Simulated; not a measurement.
# Ge4I8, BLYP: a self-consistent calculation at fixed positions

Program: an electronic-structure code (development build), plane waves with its own PAW datasets. The cell is strained, with displaced atoms. It was generated, and needn't be a real material.

## Input

Lengths are in Å, energies in eV and positions fractional. Keys for the starting density, mixing and convergence are left out.

```yaml
crystal:
  lattice:
    - [4.086846, 7.165285, 0.081504]
    - [-4.001397, 7.115951, 0.080795]
    - [0.000574, 0.075893, 6.698956]
  atoms:
    - { symbol: Ge, position: [0.998653, 0.028977, 0.030717] }
    - { symbol: Ge, position: [0.014318, 0.49617, 0.955905] }
    - { symbol: Ge, position: [0.462914, 0.058692, 0.022149] }
    - { symbol: Ge, position: [0.497455, 0.475027, 0.045561] }
    - { symbol: I, position: [0.188158, 0.153709, 0.225335] }
    - { symbol: I, position: [0.113527, 0.713572, 0.24192] }
    - { symbol: I, position: [0.656519, 0.115661, 0.264137] }
    - { symbol: I, position: [0.680446, 0.628615, 0.233579] }
    - { symbol: I, position: [0.147642, 0.188698, 0.738426] }
    - { symbol: I, position: [0.190007, 0.664088, 0.733048] }
    - { symbol: I, position: [0.677136, 0.141994, 0.74472] }
    - { symbol: I, position: [0.68369, 0.655018, 0.741774] }
kpoints:
  mp_grid: { grid: [3, 3, 3], shift: [0.0, 0.0, 0.5] }
magnetization:
  spin_polarized: false
scf:
  occupations: { method: fermi_dirac }
  lower_state_search: "off"
hamiltonian:
  pseudopotentials: { kind: paw }
  xc: blyp
basis:
  ecutwfc: 420
```

## Result

- Free energy: -77462.3724 eV per cell, -6455.1977 eV per atom (its zero depends on the PAW datasets)
- Energy extrapolated to zero smearing: -77462.3569 eV per cell
- Valence electrons: 192
- k-points at the start of the run: 14
- Spin: not polarised

Electrons near each atom are the smooth valence density's integral over a sphere (radii in Å: Ge 1.40, I 1.40). The spheres may overlap, only waves up to 11 Å⁻¹ are summed, and the values aren't ionic charges.

| Atom | Electrons |
|---|---|
| Ge 1 | 12.74 |
| Ge 2 | 12.75 |
| Ge 3 | 13.01 |
| Ge 4 | 12.55 |
| I 5 | 15.32 |
| I 6 | 15.20 |
| I 7 | 15.22 |
| I 8 | 15.15 |
| I 9 | 15.20 |
| I 10 | 15.14 |
| I 11 | 15.16 |
| I 12 | 15.13 |

Long-wave Fourier components of the smooth valence density, as its integral over the cell times exp(-iG·r), in electrons:

| h k l | d, Å | Re | Im |
|---|---|---|---|
| 1 1 0 | 7.139 | -5.15 | 4.10 |
| 1 0 0 | 7.074 | 4.48 | -0.41 |
| 0 1 0 | 7.001 | 3.97 | -6.20 |
| 0 0 1 | 6.698 | 48.5 | -3.83 |
| 1 1 1 | 4.941 | -0.33 | -4.75 |
| 1 0 1 | 4.891 | 1.81 | 0.46 |
| 0 1 1 | 4.867 | 1.45 | -18.0 |
| 1 0 -1 | 4.837 | 0.10 | -10.1 |
| 1 1 -1 | 4.830 | -3.86 | 1.79 |
| 0 1 -1 | 4.813 | -2.39 | 1.81 |
| 2 1 0 | 4.124 | 0.31 | -5.56 |
| 1 2 0 | 4.080 | -2.43 | 20.1 |
| 1 -1 0 | 4.044 | 3.29 | -9.62 |
| 2 2 0 | 3.569 | -11.7 | 67.8 |

This state isn't known to be the ground state.
